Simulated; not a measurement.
# S6Ba2Ag2Sn2, a composed functional: a self-consistent calculation at fixed positions

Program: an electronic-structure code (development build), plane waves with its own PAW datasets. The cell is a known structure type with other elements put in, then strained and with its atoms displaced. It was generated, and needn't be a real material.

## Input

Lengths are in Å, energies in eV and positions fractional. Keys for the starting density, mixing and convergence are left out.

```yaml
crystal:
  lattice:
    - [0.102483, 4.13506, -0.041886]
    - [8.855172, -1.846173, 0.241719]
    - [1.789545, 0.136153, -8.554856]
  atoms:
    - { symbol: S, position: [0.501618, 0.964876, 0.539293] }
    - { symbol: S, position: [0.67332, 0.333557, 0.729057] }
    - { symbol: S, position: [0.351239, 0.630189, 0.276458] }
    - { symbol: S, position: [0.991518, 0.994145, 0.011568] }
    - { symbol: S, position: [0.279214, 0.688132, 0.880329] }
    - { symbol: S, position: [0.58948, 0.293774, 0.157807] }
    - { symbol: Ba, position: [0.119794, 0.277276, 0.485424] }
    - { symbol: Ba, position: [0.909031, 0.749214, 0.542526] }
    - { symbol: Ag, position: [0.526591, 0.016574, 0.793252] }
    - { symbol: Ag, position: [0.538402, 0.942205, 0.193981] }
    - { symbol: Sn, position: [0.183208, 0.289393, 0.940749] }
    - { symbol: Sn, position: [0.842072, 0.658365, 0.074929] }
kpoints:
  mp_grid: { grid: [5, 2, 2], shift: [0.0, 0.5, 0.5] }
magnetization:
  spin_polarized: false
scf:
  occupations: { method: fermi_dirac }
  lower_state_search: "off"
hamiltonian:
  pseudopotentials: { kind: paw }
  xc: { exchange: { rpw86: 0.68, rpbe: 0.32 }, correlation: pbe }
basis:
  ecutwfc: 420
```

## Result

- Free energy: -44836.6177 eV per cell, -3736.3848 eV per atom (its zero depends on the PAW datasets)
- Energy extrapolated to zero smearing: -44836.5476 eV per cell
- Valence electrons: 122
- k-points at the start of the run: 10
- Spin: not polarised

Electrons near each atom are the smooth valence density's integral over a sphere (radii in Å: S 1.32, Ba 1.40, Ag 1.40, Sn 1.40). The spheres may overlap, only waves up to 11 Å⁻¹ are summed, and the values aren't ionic charges.

| Atom | Electrons |
|---|---|
| S 1 | 5.46 |
| S 2 | 5.33 |
| S 3 | 5.29 |
| S 4 | 5.37 |
| S 5 | 5.29 |
| S 6 | 5.22 |
| Ba 7 | 7.34 |
| Ba 8 | 7.40 |
| Ag 9 | 18.04 |
| Ag 10 | 18.00 |
| Sn 11 | 12.09 |
| Sn 12 | 12.10 |

Long-wave Fourier components of the smooth valence density, as its integral over the cell times exp(-iG·r), in electrons:

| h k l | d, Å | Re | Im |
|---|---|---|---|
| 0 1 0 | 8.756 | 23.9 | 3.40 |
| 0 0 1 | 8.595 | 23.3 | 0.89 |
| 0 1 1 | 6.772 | 15.9 | 4.68 |
| 0 1 -1 | 5.648 | -11.9 | -5.14 |
| 0 2 0 | 4.378 | 1.41 | 5.31 |
| 0 0 2 | 4.298 | -2.48 | -7.20 |
| 0 2 1 | 4.220 | 5.60 | -3.88 |
| 0 1 2 | 4.165 | -4.49 | -4.29 |
| 1 0 0 | 4.061 | -19.9 | 3.35 |
| 1 -1 0 | 3.981 | -16.9 | 6.35 |
| 1 0 1 | 3.765 | 2.52 | 1.01 |
| 0 2 -1 | 3.646 | -0.35 | -5.49 |
| 1 -1 -1 | 3.639 | -2.37 | 4.33 |
| 0 1 -2 | 3.610 | -28.8 | -0.32 |

This state isn't known to be the ground state.
